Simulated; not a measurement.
# O10Na2V4, LDA +U: a self-consistent calculation at fixed positions

Program: an electronic-structure code (development build), plane waves with its own PAW datasets. The cell matches entry 1542198 of the Crystallography Open Database, at 1.000 times its volume per atom.

## Input

Lengths are in Å, energies in eV and positions fractional. Keys for the starting density, mixing and convergence are left out.

```yaml
crystal:
  lattice:
    - [11.329, 0.0, 0.0]
    - [0.0, 3.612, 0.0]
    - [0.0, 0.0, 4.791]
  atoms:
    - { symbol: O, position: [0.177, 0.0, 0.47] }
    - { symbol: O, position: [0.677, 0.5, 0.53] }
    - { symbol: Na, position: [0.465, 0.0, 0.44] }
    - { symbol: Na, position: [0.965, 0.5, 0.56] }
    - { symbol: O, position: [0.83, 0.0, 0.406] }
    - { symbol: O, position: [0.33, 0.5, 0.594] }
    - { symbol: O, position: [0.998, 0.0, 0.005] }
    - { symbol: O, position: [0.498, 0.5, 0.995] }
    - { symbol: O, position: [0.315, 0.0, 0.021] }
    - { symbol: O, position: [0.815, 0.5, 0.979] }
    - { symbol: V, position: [0.1614, 0.0, 0.119] }
    - { symbol: V, position: [0.6614, 0.5, 0.881] }
    - { symbol: O, position: [0.676, 0.0, 0.06] }
    - { symbol: O, position: [0.176, 0.5, 0.94] }
    - { symbol: V, position: [0.8537, 0.0, 0.0945] }
    - { symbol: V, position: [0.3537, 0.5, 0.9055] }
kpoints:
  mp_grid: { grid: [2, 5, 4], shift: [0.5, 0.5, 0.0] }
magnetization:
  spin_polarized: false
scf:
  occupations: { method: fermi_dirac }
  lower_state_search: "off"
hamiltonian:
  pseudopotentials: { kind: paw }
  xc: lda
  hubbard: { projectors: atomic, sites: [{ species: V, l: d, u_eff: 2.42 }] }
basis:
  ecutwfc: 420
```

## Result

- Free energy: -19923.7679 eV per cell, -1245.2355 eV per atom (its zero depends on the PAW datasets)
- Energy extrapolated to zero smearing: -19923.6456 eV per cell
- Valence electrons: 130
- k-points at the start of the run: 9
- Spin: not polarised

Electrons near each atom are the smooth valence density's integral over a sphere (radii in Å: O 0.95, Na 1.40, V 1.40). The spheres may overlap, only waves up to 11 Å⁻¹ are summed, and the values aren't ionic charges.

| Atom | Electrons |
|---|---|
| O 1 | 5.58 |
| O 2 | 5.58 |
| Na 3 | 8.20 |
| Na 4 | 8.20 |
| O 5 | 5.83 |
| O 6 | 5.83 |
| O 7 | 5.75 |
| O 8 | 5.75 |
| O 9 | 5.79 |
| O 10 | 5.79 |
| V 11 | 13.72 |
| V 12 | 13.72 |
| O 13 | 5.64 |
| O 14 | 5.64 |
| V 15 | 14.97 |
| V 16 | 14.97 |

Eigenvalues of the Hubbard occupation matrices (for one spin):

- V 11 3d: 0.42 0.43 0.44 0.50 0.50
- V 12 3d: 0.42 0.43 0.44 0.50 0.50
- V 15 3d: 0.43 0.44 0.48 0.51 0.56
- V 16 3d: 0.43 0.44 0.48 0.51 0.56

Long-wave Fourier components of the smooth valence density, as its integral over the cell times exp(-iG·r), in electrons:

| h k l | d, Å | Re | Im |
|---|---|---|---|
| 2 0 0 | 5.665 | -17.2 | 8.10 |
| 0 0 1 | 4.791 | 30.4 | 0.00 |
| 1 0 1 | 4.413 | 1.72 | -10.4 |
| 1 0 -1 | 4.413 | -1.72 | 10.4 |
| 2 0 1 | 3.658 | -13.9 | -2.14 |
| 2 0 -1 | 3.658 | -13.9 | -2.14 |
| 1 1 0 | 3.441 | 17.0 | -4.30 |
| 1 -1 0 | 3.441 | 17.0 | -4.30 |
| 3 0 1 | 2.966 | -0.76 | 25.4 |
| 3 0 -1 | 2.966 | 0.76 | -25.4 |
| 0 1 1 | 2.884 | 0.00 | -35.9 |
| 0 1 -1 | 2.884 | 0.00 | 35.9 |
| 4 0 0 | 2.832 | -15.2 | 15.1 |
| 1 1 1 | 2.795 | 20.0 | 3.95 |

This state isn't known to be the ground state.
